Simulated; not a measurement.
# Sm3Pd3Tl3, PBE: a self-consistent calculation at fixed positions

Program: an electronic-structure code (development build), plane waves with its own PAW datasets. The cell matches entry 1523611 of the Crystallography Open Database, at 1.025 times its volume per atom.

## Input

Lengths are in Å, energies in eV and positions fractional. Keys for the starting density, mixing and convergence are left out.

```yaml
crystal:
  lattice:
    - [7.852409, 0.0, 0.0]
    - [-3.926204, 6.800385, 0.0]
    - [0.0, 0.0, 3.874272]
  atoms:
    - { symbol: Sm, position: [0.585, 0.0, 0.5] }
    - { symbol: Sm, position: [0.415, 0.415, 0.5] }
    - { symbol: Sm, position: [0.0, 0.585, 0.5] }
    - { symbol: Pd, position: [0.0, 0.0, 0.5] }
    - { symbol: Tl, position: [0.245, 0.0, 0.0] }
    - { symbol: Tl, position: [0.755, 0.755, 0.0] }
    - { symbol: Tl, position: [0.0, 0.245, 0.0] }
    - { symbol: Pd, position: [0.3333, 0.6667, 0.0] }
    - { symbol: Pd, position: [0.6667, 0.3333, 0.0] }
kpoints:
  mp_grid: { grid: [3, 3, 5], shift: [0.0, 0.0, 0.5] }
magnetization:
  spin_polarized: false
scf:
  occupations: { method: fermi_dirac }
  lower_state_search: "off"
hamiltonian:
  pseudopotentials: { kind: paw }
  xc: pbe
basis:
  ecutwfc: 420
```

## Result

- Free energy: -79976.5790 eV per cell, -8886.2866 eV per atom (its zero depends on the PAW datasets)
- Energy extrapolated to zero smearing: -79975.3502 eV per cell
- Valence electrons: 141
- k-points at the start of the run: 12
- Spin: not polarised

Electrons near each atom are the smooth valence density's integral over a sphere (radii in Å: Sm 1.40, Pd 1.40, Tl 1.40). The spheres may overlap, only waves up to 11 Å⁻¹ are summed, and the values aren't ionic charges.

| Atom | Electrons |
|---|---|
| Sm 1 | 13.69 |
| Sm 2 | 13.69 |
| Sm 3 | 13.69 |
| Pd 4 | 17.45 |
| Tl 5 | 11.44 |
| Tl 6 | 11.44 |
| Tl 7 | 11.44 |
| Pd 8 | 17.28 |
| Pd 9 | 17.28 |

Long-wave Fourier components of the smooth valence density, as its integral over the cell times exp(-iG·r), in electrons:

| h k l | d, Å | Re | Im |
|---|---|---|---|
| 0 1 0 | 6.800 | 2.04 | 0.00 |
| 1 0 0 | 6.800 | 2.04 | 0.00 |
| 1 -1 0 | 6.800 | 2.02 | 0.00 |
| 1 1 0 | 3.926 | 20.0 | 3.37 |
| 1 -2 0 | 3.926 | 20.0 | 3.37 |
| 2 -1 0 | 3.926 | 20.0 | -3.37 |
| 0 0 1 | 3.874 | 7.90 | 0.00 |
| 0 2 0 | 3.400 | 11.2 | 0.00 |
| 2 0 0 | 3.400 | 11.2 | 0.00 |
| 2 -2 0 | 3.400 | 11.2 | 0.00 |
| 0 1 1 | 3.366 | -10.3 | 0.00 |
| 0 1 -1 | 3.366 | -10.3 | 0.00 |
| 1 0 1 | 3.366 | -10.3 | 0.00 |
| 1 0 -1 | 3.366 | -10.3 | 0.00 |

This state isn't known to be the ground state.
